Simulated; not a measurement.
# F6KYCs2, PBE: a self-consistent calculation at fixed positions

Program: an electronic-structure code (development build), plane waves with its own PAW datasets. The cell is a slab in vacuum. It was generated, and needn't be a real material.

## Input

Lengths are in Å, energies in eV and positions fractional. Keys for the starting density, mixing and convergence are left out.

```yaml
crystal:
  lattice:
    - [9.61575, 0.0, 0.0]
    - [0.595773, 6.685334, 0.0]
    - [0.0, 0.0, 12.58592]
  atoms:
    - { symbol: F, position: [0.605587, 0.385655, 0.201471] }
    - { symbol: F, position: [0.380405, 0.617275, 0.086845] }
    - { symbol: F, position: [0.15504, 0.387801, 0.20133] }
    - { symbol: F, position: [0.888369, 0.655923, 0.061509] }
    - { symbol: F, position: [0.883371, 0.103549, 0.06698] }
    - { symbol: F, position: [0.38427, 0.165749, 0.087167] }
    - { symbol: K, position: [0.880813, 0.380267, 0.205408] }
    - { symbol: "Y", position: [0.378566, 0.379679, 0.201846] }
    - { symbol: Cs, position: [0.638979, 0.886049, 0.201725] }
    - { symbol: Cs, position: [0.135131, 0.880565, 0.200273] }
kpoints:
  mp_grid: { grid: [2, 3, 1], shift: [0.5, 0.5, 0.0] }
magnetization:
  spin_polarized: false
scf:
  occupations: { method: fermi_dirac }
  lower_state_search: "off"
hamiltonian:
  pseudopotentials: { kind: paw }
  xc: pbe
basis:
  ecutwfc: 420
```

## Result

- Free energy: -21587.4386 eV per cell, -2158.7439 eV per atom (its zero depends on the PAW datasets)
- Energy extrapolated to zero smearing: -21587.4001 eV per cell
- Valence electrons: 80
- k-points at the start of the run: 3
- Spin: not polarised

Electrons near each atom are the smooth valence density's integral over a sphere (radii in Å: F 0.96, K 1.40, Y 1.40, Cs 1.40). The spheres may overlap, only waves up to 11 Å⁻¹ are summed, and the values aren't ionic charges.

| Atom | Electrons |
|---|---|
| F 1 | 6.68 |
| F 2 | 6.65 |
| F 3 | 6.69 |
| F 4 | 6.59 |
| F 5 | 6.60 |
| F 6 | 6.68 |
| K 7 | 7.86 |
| Y 8 | 9.08 |
| Cs 9 | 6.66 |
| Cs 10 | 6.66 |

Long-wave Fourier components of the smooth valence density, as its integral over the cell times exp(-iG·r), in electrons:

| h k l | d, Å | Re | Im |
|---|---|---|---|
| 0 0 1 | 12.586 | 40.3 | -59.4 |
| 1 0 0 | 9.578 | -1.89 | -2.39 |
| 1 0 1 | 7.622 | -3.00 | 3.03 |
| 1 0 -1 | 7.622 | 3.68 | -3.54 |
| 0 1 0 | 6.685 | -12.2 | -10.8 |
| 0 0 2 | 6.293 | -19.6 | -46.6 |
| 0 1 1 | 5.904 | -14.3 | 8.95 |
| 0 1 -1 | 5.904 | 7.33 | -14.6 |
| 1 1 0 | 5.726 | 0.82 | 8.08 |
| 1 -1 0 | 5.267 | 6.57 | 0.21 |
| 1 0 2 | 5.259 | 1.12 | 6.19 |
| 1 0 -2 | 5.259 | 7.08 | 0.84 |
| 1 1 1 | 5.212 | 5.70 | 4.60 |
| 1 1 -1 | 5.212 | -4.57 | 5.91 |

This state isn't known to be the ground state.
